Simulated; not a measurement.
# Ba3Ga3H3Sn3, r2SCAN: a self-consistent calculation at fixed positions

Program: an electronic-structure code (development build), plane waves with its own PAW datasets. The cell is a slab in vacuum. It was generated, and needn't be a real material.

## Input

Lengths are in Å, energies in eV and positions fractional. Keys for the starting density, mixing and convergence are left out.

```yaml
crystal:
  lattice:
    - [4.508802, 0.0, 0.0]
    - [-2.18651, -6.550165, 0.0]
    - [0.0, 0.0, 25.64870257]
  atoms:
    - { symbol: Ba, position: [0.893611, 0.119523, 0.3600383] }
    - { symbol: Ba, position: [0.586896, 0.477562, 0.48088729] }
    - { symbol: Ba, position: [0.27569, 0.830793, 0.60141339] }
    - { symbol: Ga, position: [0.158102, 0.645037, 0.38597619] }
    - { symbol: Ga, position: [0.855138, 0.005645, 0.50783986] }
    - { symbol: Ga, position: [0.539069, 0.360442, 0.62926707] }
    - { symbol: H, position: [0.066056, 0.447377, 0.42489934] }
    - { symbol: H, position: [0.755272, 0.802035, 0.54740508] }
    - { symbol: H, position: [0.445657, 0.155239, 0.66859922] }
    - { symbol: Sn, position: [0.626256, 0.601925, 0.33140078] }
    - { symbol: Sn, position: [0.33095, 0.953032, 0.45373802] }
    - { symbol: Sn, position: [0.026413, 0.312949, 0.57608342] }
kpoints:
  mp_grid: { grid: [4, 3, 1], shift: [0.0, 0.5, 0.0] }
magnetization:
  spin_polarized: false
scf:
  occupations: { method: fermi_dirac }
  lower_state_search: "off"
hamiltonian:
  pseudopotentials: { kind: paw }
  xc: r2scan
efield:
  axis: 3
  dipole_correction: true
  amplitude: -0.177
basis:
  ecutwfc: 500
```

## Result

- Free energy: -47431.9104 eV per cell, -3952.6592 eV per atom (its zero depends on the PAW datasets)
- Energy extrapolated to zero smearing: -47431.7933 eV per cell
- Valence electrons: 114
- k-points at the start of the run: 7
- Spin: not polarised

Electrons near each atom are the smooth valence density's integral over a sphere (radii in Å: Ba 1.40, Ga 1.40, H 0.66, Sn 1.40). The spheres may overlap, only waves up to 11 Å⁻¹ are summed, and the values aren't ionic charges.

| Atom | Electrons |
|---|---|
| Ba 1 | 7.33 |
| Ba 2 | 7.36 |
| Ba 3 | 7.33 |
| Ga 4 | 12.22 |
| Ga 5 | 12.17 |
| Ga 6 | 12.03 |
| H 7 | 0.70 |
| H 8 | 0.69 |
| H 9 | 0.65 |
| Sn 10 | 12.27 |
| Sn 11 | 12.43 |
| Sn 12 | 12.42 |

Long-wave Fourier components of the smooth valence density, as the integral over the cell of the density times exp(-iG·r), in electrons:

| h k l | d, Å | Re | Im |
|---|---|---|---|
| 0 0 1 | 25.649 | -90.1 | -10.3 |
| 0 0 2 | 12.824 | 36.7 | 8.40 |
| 0 0 3 | 8.550 | 9.19 | 3.47 |
| 0 1 0 | 6.550 | -4.45 | -0.45 |
| 0 0 4 | 6.412 | -23.3 | -11.6 |
| 0 1 1 | 6.346 | 15.9 | 4.35 |
| 0 1 -1 | 6.346 | -19.9 | -1.22 |
| 0 1 2 | 5.833 | -8.60 | -3.28 |
| 0 1 -2 | 5.833 | 39.7 | -3.02 |
| 0 1 3 | 5.200 | -7.43 | -4.09 |
| 0 1 -3 | 5.200 | -41.1 | 8.75 |
| 0 0 5 | 5.130 | 10.2 | 6.35 |
| 0 1 4 | 4.582 | 17.6 | 11.0 |
| 0 1 -4 | 4.582 | 26.3 | -9.25 |

This state isn't known to be the ground state.
